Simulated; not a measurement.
# S8Sm6, r2SCAN: a self-consistent calculation at fixed positions

Program: an electronic-structure code (development build), plane waves with its own PAW datasets. The cell is a known structure type with other elements put in, at an estimated volume. It was generated, and needn't be a real material.

## Input

Lengths are in Å, energies in eV and positions fractional. Keys for the starting density, mixing and convergence are left out.

```yaml
crystal:
  lattice:
    - [-4.2343, 4.2343, 4.2343]
    - [4.2343, -4.2343, 4.2343]
    - [4.2343, 4.2343, -4.2343]
  atoms:
    - { symbol: S, position: [0.166, 0.166, 0.166] }
    - { symbol: S, position: [0.834, 0.5, 0.0] }
    - { symbol: S, position: [0.5, 0.0, 0.334] }
    - { symbol: S, position: [0.0, 0.834, 0.5] }
    - { symbol: S, position: [0.334, 0.5, 0.0] }
    - { symbol: S, position: [0.666, 0.666, 0.666] }
    - { symbol: S, position: [0.0, 0.334, 0.5] }
    - { symbol: S, position: [0.5, 0.0, 0.834] }
    - { symbol: Sm, position: [0.25, 0.625, 0.375] }
    - { symbol: Sm, position: [0.375, 0.25, 0.625] }
    - { symbol: Sm, position: [0.75, 0.875, 0.125] }
    - { symbol: Sm, position: [0.125, 0.75, 0.875] }
    - { symbol: Sm, position: [0.625, 0.375, 0.25] }
    - { symbol: Sm, position: [0.875, 0.125, 0.75] }
kpoints:
  mp_grid: { grid: [3, 3, 3], shift: [0.5, 0.5, 0.5] }
magnetization:
  spin_polarized: false
scf:
  occupations: { method: fermi_dirac }
  lower_state_search: standard
hamiltonian:
  pseudopotentials: { kind: paw }
  xc: r2scan
basis:
  ecutwfc: 500
```

## Result

- Free energy: -56798.8872 eV per cell, -4057.0634 eV per atom (its zero depends on the PAW datasets)
- Energy extrapolated to zero smearing: -56798.2861 eV per cell
- Valence electrons: 144
- k-points at the start of the run: 14 (the crystal's symmetry wasn't imposed)
- Spin: not polarised

Electrons near each atom are the smooth valence density's integral over a sphere (radii in Å: S 1.32, Sm 1.40). The spheres may overlap, only waves up to 11 Å⁻¹ are summed, and the values aren't ionic charges.

| Atom | Electrons |
|---|---|
| S 1 | 5.44 |
| S 2 | 5.44 |
| S 3 | 5.44 |
| S 4 | 5.44 |
| S 5 | 5.44 |
| S 6 | 5.44 |
| S 7 | 5.44 |
| S 8 | 5.44 |
| Sm 9 | 13.63 |
| Sm 10 | 13.63 |
| Sm 11 | 13.63 |
| Sm 12 | 13.63 |
| Sm 13 | 13.63 |
| Sm 14 | 13.63 |

Long-wave Fourier components of the smooth valence density, as its integral over the cell times exp(-iG·r), in electrons:

| h k l | d, Å | Re | Im |
|---|---|---|---|
| 0 1 1 | 3.457 | 9.63 | 21.9 |
| 0 1 -2 | 3.457 | 9.63 | 21.9 |
| 1 0 1 | 3.457 | 9.64 | 21.9 |
| 1 0 -2 | 3.457 | -9.64 | -21.9 |
| 1 -2 0 | 3.457 | 9.64 | 21.9 |
| 1 -2 1 | 3.457 | -9.64 | -21.9 |
| 2 -1 0 | 3.457 | -9.63 | 21.9 |
| 2 -1 -1 | 3.457 | -9.63 | 21.9 |
| 0 2 -1 | 3.457 | -9.64 | 21.9 |
| 1 1 0 | 3.457 | 9.63 | 21.9 |
| 1 1 -2 | 3.457 | -9.64 | -21.9 |
| 2 0 -1 | 3.457 | 9.64 | -21.9 |
| 0 0 2 | 2.994 | -11.9 | 0.00 |
| 0 2 0 | 2.994 | -11.8 | 0.00 |

This state isn't known to be the ground state.
